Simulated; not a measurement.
# Mg2W2O8, PBE: a self-consistent calculation at fixed positions

Program: an electronic-structure code (development build), plane waves with its own PAW datasets. The cell is strained, with displaced atoms. It was generated, and needn't be a real material.

## Input

Lengths are in Å, energies in eV and positions fractional. Keys for the starting density, mixing and convergence are left out.

```yaml
crystal:
  lattice:
    - [4.756424, 0.049703, -0.00213]
    - [0.06015, 5.711207, -0.123686]
    - [-0.074794, -0.108371, 5.027343]
  atoms:
    - { symbol: Mg, position: [0.497523, 0.676292, 0.226516] }
    - { symbol: Mg, position: [0.511715, 0.338555, 0.732033] }
    - { symbol: W, position: [0.016747, 0.159814, 0.247327] }
    - { symbol: W, position: [0.993438, 0.821119, 0.724733] }
    - { symbol: O, position: [0.216587, 0.113707, 0.969167] }
    - { symbol: O, position: [0.759306, 0.063078, 0.53385] }
    - { symbol: O, position: [0.775292, 0.900725, 0.056457] }
    - { symbol: O, position: [0.231469, 0.874977, 0.449698] }
    - { symbol: O, position: [0.24924, 0.391901, 0.392515] }
    - { symbol: O, position: [0.755893, 0.368892, 0.086969] }
    - { symbol: O, position: [0.777094, 0.599678, 0.616444] }
    - { symbol: O, position: [0.23876, 0.608911, 0.879512] }
kpoints:
  mp_grid: { grid: [4, 3, 4], shift: [0.0, 0.0, 0.5] }
magnetization:
  spin_polarized: false
scf:
  occupations: { method: fermi_dirac }
  lower_state_search: "off"
hamiltonian:
  pseudopotentials: { kind: paw }
  xc: pbe
basis:
  ecutwfc: 420
```

## Result

- Free energy: -29164.3609 eV per cell, -2430.3634 eV per atom (its zero depends on the PAW datasets)
- Energy extrapolated to zero smearing: -29164.3609 eV per cell
- Valence electrons: 96
- k-points at the start of the run: 24
- Spin: not polarised

Electrons near each atom are the smooth valence density's integral over a sphere (radii in Å: Mg 1.40, W 1.40, O 0.95). The spheres may overlap, only waves up to 11 Å⁻¹ are summed, and the values aren't ionic charges.

| Atom | Electrons |
|---|---|
| Mg 1 | 9.27 |
| Mg 2 | 9.29 |
| W 3 | 13.61 |
| W 4 | 13.76 |
| O 5 | 5.89 |
| O 6 | 5.78 |
| O 7 | 5.76 |
| O 8 | 5.84 |
| O 9 | 5.74 |
| O 10 | 5.72 |
| O 11 | 5.86 |
| O 12 | 5.77 |

Long-wave Fourier components of the smooth valence density, as its integral over the cell times exp(-iG·r), in electrons:

| h k l | d, Å | Re | Im |
|---|---|---|---|
| 0 1 0 | 5.706 | 3.09 | 1.63 |
| 0 0 1 | 5.024 | -0.84 | -0.39 |
| 1 0 0 | 4.755 | 8.21 | -0.11 |
| 0 1 -1 | 3.854 | 6.37 | 1.49 |
| 0 1 1 | 3.693 | -7.28 | -5.67 |
| 1 1 0 | 3.690 | 16.4 | 2.15 |
| 1 -1 0 | 3.617 | 16.8 | 0.48 |
| 1 0 -1 | 3.479 | 1.46 | 0.06 |
| 1 0 1 | 3.429 | -2.87 | 0.89 |
| 1 1 -1 | 3.031 | 23.8 | -4.49 |
| 1 -1 1 | 2.958 | 26.1 | 0.84 |
| 1 1 1 | 2.920 | -24.1 | -4.53 |
| 1 -1 -1 | 2.913 | -23.0 | 3.90 |
| 0 2 0 | 2.853 | -6.48 | 1.15 |

This state isn't known to be the ground state.
